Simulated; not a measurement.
# CrZnSb2O6, PBEsol +U: a self-consistent calculation at fixed positions

Program: an electronic-structure code (development build), plane waves with its own PAW datasets. The cell is a known structure type with other elements put in, at an estimated volume. It was generated, and needn't be a real material.

## Input

Lengths are in Å, energies in eV and positions fractional. Keys for the starting density, mixing and convergence are left out.

```yaml
crystal:
  lattice:
    - [0.0, 3.81306836, 3.81306836]
    - [3.81306836, 0.0, 3.81306836]
    - [3.81306836, 3.81306836, 0.0]
  atoms:
    - { symbol: Cr, position: [0.0, 0.0, 0.0] }
    - { symbol: Zn, position: [0.5, 0.5, 0.5] }
    - { symbol: Sb, position: [0.25, 0.25, 0.25] }
    - { symbol: Sb, position: [0.75, 0.75, 0.75] }
    - { symbol: O, position: [0.75, 0.25, 0.25] }
    - { symbol: O, position: [0.25, 0.75, 0.25] }
    - { symbol: O, position: [0.25, 0.75, 0.75] }
    - { symbol: O, position: [0.75, 0.25, 0.75] }
    - { symbol: O, position: [0.25, 0.25, 0.75] }
    - { symbol: O, position: [0.75, 0.75, 0.25] }
kpoints:
  mp_grid: { grid: [4, 4, 4], shift: [0.0, 0.0, 0.0] }
magnetization:
  spin_polarized: false
scf:
  occupations: { method: fermi_dirac }
  lower_state_search: "off"
hamiltonian:
  pseudopotentials: { kind: paw }
  xc: pbesol
  hubbard:
    projectors: all-electron-ortho-atomic
    sites:
      - { species: Cr, l: d, u_eff: 6.58 }
      - { species: O, l: p, u_eff: 6.93 }
basis:
  ecutwfc: 420
```

## Result

- Free energy: -22781.5622 eV per cell, -2278.1562 eV per atom (its zero depends on the PAW datasets)
- Energy extrapolated to zero smearing: -22781.4243 eV per cell
- Valence electrons: 92
- k-points at the start of the run: 8
- Spin: not polarised

Electrons near each atom are the smooth valence density's integral over a sphere (radii in Å: Cr 1.40, Zn 1.40, Sb 1.40, O 0.95). The spheres may overlap, only waves up to 11 Å⁻¹ are summed, and the values aren't ionic charges.

| Atom | Electrons |
|---|---|
| Cr 1 | 14.73 |
| Zn 2 | 12.97 |
| Sb 3 | 12.41 |
| Sb 4 | 12.41 |
| O 5 | 5.75 |
| O 6 | 5.75 |
| O 7 | 5.75 |
| O 8 | 5.75 |
| O 9 | 5.75 |
| O 10 | 5.75 |

Eigenvalues of the Hubbard occupation matrices (for one spin):

- Cr 1 3d: 0.33 0.33 0.47 0.47 0.47
- O 5 2p: 0.85 0.85 0.86
- O 6 2p: 0.85 0.85 0.86
- O 7 2p: 0.85 0.85 0.86
- O 8 2p: 0.85 0.85 0.86
- O 9 2p: 0.85 0.85 0.86
- O 10 2p: 0.85 0.85 0.86

Long-wave Fourier components of the smooth valence density, as its integral over the cell times exp(-iG·r), in electrons:

| h k l | d, Å | Re | Im |
|---|---|---|---|
| 0 0 1 | 4.403 | 1.21 | 0.00 |
| 0 1 0 | 4.403 | 1.21 | 0.00 |
| 1 0 0 | 4.403 | 1.21 | 0.00 |
| 1 1 1 | 4.403 | 1.21 | 0.00 |
| 0 1 1 | 3.813 | 9.68 | 0.00 |
| 1 0 1 | 3.813 | 9.68 | 0.00 |
| 1 1 0 | 3.813 | 9.68 | 0.00 |
| 0 1 -1 | 2.696 | 23.9 | 0.00 |
| 1 0 -1 | 2.696 | 23.9 | 0.00 |
| 1 1 2 | 2.696 | 23.9 | 0.00 |
| 1 2 1 | 2.696 | 23.9 | 0.00 |
| 1 -1 0 | 2.696 | 23.9 | 0.00 |
| 2 1 1 | 2.696 | 23.9 | 0.00 |
| 1 1 -1 | 2.299 | 0.27 | 0.00 |

A later search on this cell and these settings reached a lower state, so the state above isn't the ground state.
